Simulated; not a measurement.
# MgO4Br2, PBE: a self-consistent calculation at fixed positions

Program: an electronic-structure code (development build), plane waves with its own PAW datasets. The system is an isolated atom, molecule or cluster in a periodic box.

## Input

Lengths are in Å, energies in eV and positions fractional. Keys for the starting density, mixing and convergence are left out.

```yaml
crystal:
  lattice:
    - [13.538766, 0.0, 0.0]
    - [0.0, 13.538766, 0.0]
    - [0.0, 0.0, 13.538766]
  atoms:
    - { symbol: Mg, position: [0.5, 0.5, 0.5], spin: 2.0 }
    - { symbol: O, position: [0.640302723, 0.5, 0.5], spin: 0.0 }
    - { symbol: O, position: [0.5, 0.640302723, 0.5], spin: 0.0 }
    - { symbol: O, position: [0.359697277, 0.5, 0.5], spin: 0.0 }
    - { symbol: O, position: [0.5, 0.359697277, 0.5], spin: 0.0 }
    - { symbol: Br, position: [0.5, 0.5, 0.694222801], spin: 0.0 }
    - { symbol: Br, position: [0.5, 0.5, 0.305777199], spin: 0.0 }
kpoints:
  mp_grid: { grid: [1, 1, 1], shift: [0.0, 0.0, 0.0] }
magnetization:
  spin_polarized: true
scf:
  occupations: { method: fermi_dirac }
hamiltonian:
  pseudopotentials: { kind: paw }
  xc: pbe
basis:
  ecutwfc: 420
```

## Result

- Free energy: -9744.2418 eV per cell, -1392.0345 eV per atom (its zero depends on the PAW datasets)
- Energy extrapolated to zero smearing: -9744.1326 eV per cell
- Valence electrons: 48
- k-points at the start of the run: 1
- Spin: collinear
- Total spin moment of the cell: about 8.0 μB

Electrons near each atom are the smooth valence density's integral over a sphere (radii in Å: Mg 1.40, O 0.95, Br 1.40). The spheres may overlap, only waves up to 11 Å⁻¹ are summed, and the values aren't ionic charges. The spin moments are the program's own, from other spheres that don't overlap.

| Atom | Electrons | Spin moment, μB |
|---|---|---|
| Mg 1 | 10.42 | -0.01 |
| O 2 | 5.19 | 1.34 |
| O 3 | 5.19 | 1.34 |
| O 4 | 5.19 | 1.34 |
| O 5 | 5.19 | 1.34 |
| Br 6 | 5.80 | 0.58 |
| Br 7 | 5.80 | 0.58 |

Long-wave Fourier components of the smooth valence density, as its integral over the cell times exp(-iG·r), in electrons:

| h k l | d, Å | Re | Im |
|---|---|---|---|
| 0 0 1 | 13.539 | -38.0 | 0.00 |
| 0 1 0 | 13.539 | -42.3 | 0.00 |
| 1 0 0 | 13.539 | -42.3 | 0.00 |
| 0 1 1 | 9.573 | 32.9 | 0.00 |
| 0 1 -1 | 9.573 | 32.9 | 0.00 |
| 1 0 1 | 9.573 | 32.9 | 0.00 |
| 1 0 -1 | 9.573 | 32.9 | 0.00 |
| 1 1 0 | 9.573 | 36.9 | 0.00 |
| 1 -1 0 | 9.573 | 36.9 | 0.00 |
| 1 1 1 | 7.817 | -27.9 | 0.00 |
| 1 1 -1 | 7.817 | -27.9 | 0.00 |
| 1 -1 1 | 7.817 | -27.9 | 0.00 |
| 1 -1 -1 | 7.817 | -27.9 | 0.00 |
| 0 0 2 | 6.769 | 22.7 | 0.00 |

This state isn't known to be the ground state.
